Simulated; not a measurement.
# AuCOBr, PBE: a self-consistent calculation at fixed positions

Program: an electronic-structure code (development build), plane waves with its own PAW datasets. The system is an isolated atom, molecule or cluster in a periodic box.

## Input

Lengths are in Å, energies in eV and positions fractional. Keys for the starting density, mixing and convergence are left out.

```yaml
crystal:
  lattice:
    - [10.521525, 0.0, 0.0]
    - [0.0, 11.632577, 0.0]
    - [0.0, 0.0, 12.982994]
  atoms:
    - { symbol: Au, position: [0.432341959, 0.389114387, 0.503336057] }
    - { symbol: C, position: [0.430204099, 0.53809786, 0.602967075] }
    - { symbol: O, position: [0.437837996, 0.610885613, 0.651359077] }
    - { symbol: Br, position: [0.569795901, 0.409204194, 0.348640923] }
kpoints:
  mp_grid: { grid: [1, 1, 1], shift: [0.0, 0.0, 0.0] }
magnetization:
  spin_polarized: true
scf:
  occupations: { method: fermi_dirac }
hamiltonian:
  pseudopotentials: { kind: paw }
  xc: pbe
total_charge: 1
basis:
  ecutwfc: 420
```

## Result

- Free energy: -16741.0387 eV per cell, -4185.2597 eV per atom (its zero depends on the PAW datasets)
- Energy extrapolated to zero smearing: -16740.9917 eV per cell
- Valence electrons: 35
- k-points at the start of the run: 1
- Spin: collinear
- Total spin moment of the cell: about 1.0 μB

Electrons near each atom are the smooth valence density's integral over a sphere (radii in Å: Au 1.40, C 1.06, O 0.95, Br 1.40). The spheres may overlap, only waves up to 11 Å⁻¹ are summed, and the values aren't ionic charges. The spin moments are the program's own, from other spheres that don't overlap.

| Atom | Electrons | Spin moment, μB |
|---|---|---|
| Au 1 | 17.59 | 0.21 |
| C 2 | 5.21 | 0.01 |
| O 3 | 6.10 | 0.00 |
| Br 4 | 5.80 | 0.43 |

Long-wave Fourier components of the smooth valence density, as its integral over the cell times exp(-iG·r), in electrons:

| h k l | d, Å | Re | Im |
|---|---|---|---|
| 0 0 1 | 12.983 | -28.1 | 2.02 |
| 0 1 0 | 11.633 | -27.1 | -10.4 |
| 1 0 0 | 10.521 | -30.5 | -8.36 |
| 0 1 1 | 8.664 | 15.8 | 8.66 |
| 0 1 -1 | 8.664 | 27.6 | 12.0 |
| 1 0 1 | 8.174 | 29.4 | 6.00 |
| 1 0 -1 | 8.174 | 19.8 | 10.1 |
| 1 1 0 | 7.803 | 22.2 | 15.3 |
| 1 -1 0 | 7.803 | 25.1 | -2.48 |
| 1 1 1 | 6.688 | -15.1 | -13.3 |
| 1 1 -1 | 6.688 | -17.7 | -17.0 |
| 1 -1 1 | 6.688 | -30.5 | 4.29 |
| 1 -1 -1 | 6.688 | -12.5 | 1.31 |
| 0 0 2 | 6.492 | 14.0 | -3.69 |

This state isn't known to be the ground state.
